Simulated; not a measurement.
# O4CaGeLi2, PBE: a self-consistent calculation at fixed positions

Program: an electronic-structure code (development build), plane waves with its own PAW datasets. The cell matches entry 1529969 of the Crystallography Open Database, at 0.976 times its volume per atom.

## Input

Lengths are in Å, energies in eV and positions fractional. Keys for the starting density, mixing and convergence are left out.

```yaml
crystal:
  lattice:
    - [-2.55, 2.55, 3.271202]
    - [2.55, -2.55, 3.271202]
    - [2.55, 2.55, -3.271202]
  atoms:
    - { symbol: O, position: [0.348, 0.348, 0.398] }
    - { symbol: O, position: [0.652, 0.05, 0.0] }
    - { symbol: O, position: [0.95, 0.95, 0.602] }
    - { symbol: O, position: [0.05, 0.652, 0.0] }
    - { symbol: Ca, position: [0.5, 0.5, 0.0] }
    - { symbol: Ge, position: [0.0, 0.0, 0.0] }
    - { symbol: Li, position: [0.75, 0.25, 0.5] }
    - { symbol: Li, position: [0.25, 0.75, 0.5] }
kpoints:
  mp_grid: { grid: [5, 5, 5], shift: [0.5, 0.5, 0.5] }
magnetization:
  spin_polarized: false
scf:
  occupations: { method: fermi_dirac }
  lower_state_search: "off"
hamiltonian:
  pseudopotentials: { kind: paw }
  xc: pbe
basis:
  ecutwfc: 420
```

## Result

- Free energy: -8798.8960 eV per cell, -1099.8620 eV per atom (its zero depends on the PAW datasets)
- Energy extrapolated to zero smearing: -8798.8960 eV per cell
- Valence electrons: 54
- k-points at the start of the run: 18
- Spin: not polarised

Electrons near each atom are the smooth valence density's integral over a sphere (radii in Å: O 0.95, Ca 1.40, Ge 1.40, Li 1.40). The spheres may overlap, only waves up to 11 Å⁻¹ are summed, and the values aren't ionic charges.

| Atom | Electrons |
|---|---|
| O 1 | 5.79 |
| O 2 | 5.79 |
| O 3 | 5.79 |
| O 4 | 5.79 |
| Ca 5 | 8.53 |
| Ge 6 | 15.37 |
| Li 7 | 3.82 |
| Li 8 | 3.82 |

Long-wave Fourier components of the smooth valence density, as its integral over the cell times exp(-iG·r), in electrons:

| h k l | d, Å | Re | Im |
|---|---|---|---|
| 0 1 0 | 4.022 | 7.88 | 0.00 |
| 0 1 -1 | 4.022 | 7.88 | 0.00 |
| 1 0 0 | 4.022 | 7.88 | 0.00 |
| 1 0 -1 | 4.022 | 7.88 | 0.00 |
| 0 0 1 | 3.606 | 14.7 | 0.00 |
| 1 -1 0 | 3.606 | 14.7 | 0.00 |
| 1 1 -1 | 3.271 | 6.25 | 0.00 |
| 1 -1 1 | 2.550 | 4.04 | 0.00 |
| 1 -1 -1 | 2.550 | 4.04 | 0.00 |
| 0 2 -1 | 2.423 | 16.0 | -13.3 |
| 1 1 0 | 2.423 | 16.0 | 13.3 |
| 1 1 -2 | 2.423 | 16.0 | 13.3 |
| 2 0 -1 | 2.423 | 16.0 | -13.3 |
| 0 1 1 | 2.154 | 1.73 | 6.19 |

This state isn't known to be the ground state.
